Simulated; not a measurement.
# SrCrF6, r2SCAN: a self-consistent calculation at fixed positions

Program: an electronic-structure code (development build), plane waves with its own PAW datasets. The cell is a known structure type with other elements put in, at an estimated volume. It was generated, and needn't be a real material.

## Input

Lengths are in Å, energies in eV and positions fractional. Keys for the starting density, mixing and convergence are left out.

```yaml
crystal:
  lattice:
    - [3.56393339, 2.05763976, 2.23556422]
    - [-3.56393339, 2.05763976, 2.23556422]
    - [0.0, -4.11528052, 2.23556422]
  atoms:
    - { symbol: Sr, position: [0.5, 0.5, 0.5] }
    - { symbol: Cr, position: [0.0, 0.0, 0.0] }
    - { symbol: F, position: [0.276, 0.916, 0.276] }
    - { symbol: F, position: [0.276, 0.276, 0.916] }
    - { symbol: F, position: [0.916, 0.276, 0.276] }
    - { symbol: F, position: [0.724, 0.084, 0.724] }
    - { symbol: F, position: [0.084, 0.724, 0.724] }
    - { symbol: F, position: [0.724, 0.724, 0.084] }
kpoints:
  mp_grid: { grid: [4, 4, 4], shift: [0.0, 0.0, 0.0] }
magnetization:
  spin_polarized: true
scf:
  occupations: { method: fermi_dirac }
hamiltonian:
  pseudopotentials: { kind: paw }
  xc: r2scan
basis:
  ecutwfc: 500
```

## Result

- Free energy: -11805.7948 eV per cell, -1475.7243 eV per atom (its zero depends on the PAW datasets)
- Energy extrapolated to zero smearing: -11805.7830 eV per cell
- Valence electrons: 66
- k-points at the start of the run: 36 (the crystal's symmetry wasn't imposed)
- Spin: collinear
- Total spin moment of the cell: about 2.0 μB

Electrons near each atom are the smooth valence density's integral over a sphere (radii in Å: Sr 1.40, Cr 1.40, F 0.96). The spheres may overlap, only waves up to 11 Å⁻¹ are summed, and the values aren't ionic charges. The spin moments are the program's own, from other spheres that don't overlap.

| Atom | Electrons | Spin moment, μB |
|---|---|---|
| Sr 1 | 7.93 | 0.00 |
| Cr 2 | 15.43 | 1.61 |
| F 3 | 6.76 | 0.00 |
| F 4 | 6.76 | 0.00 |
| F 5 | 6.77 | 0.03 |
| F 6 | 6.76 | 0.00 |
| F 7 | 6.77 | 0.03 |
| F 8 | 6.76 | 0.00 |

Long-wave Fourier components of the smooth valence density, as its integral over the cell times exp(-iG·r), in electrons:

| h k l | d, Å | Re | Im |
|---|---|---|---|
| 0 0 1 | 4.542 | 11.3 | 0.00 |
| 1 0 0 | 4.542 | 11.4 | 0.00 |
| 0 1 0 | 4.542 | 11.3 | 0.00 |
| 0 1 -1 | 3.564 | 12.2 | 0.00 |
| 1 0 -1 | 3.564 | 12.2 | 0.00 |
| 1 -1 0 | 3.564 | 12.2 | 0.00 |
| 1 1 0 | 2.947 | 11.0 | 0.00 |
| 0 1 1 | 2.947 | 10.9 | 0.00 |
| 1 0 1 | 2.947 | 11.0 | 0.00 |
| 1 1 -1 | 2.804 | 15.7 | 0.00 |
| 1 -1 1 | 2.804 | 15.7 | 0.00 |
| 1 -1 -1 | 2.804 | 15.7 | 0.00 |
| 0 0 2 | 2.271 | -2.28 | 0.00 |
| 2 0 0 | 2.271 | -2.18 | 0.00 |

This state isn't known to be the ground state.
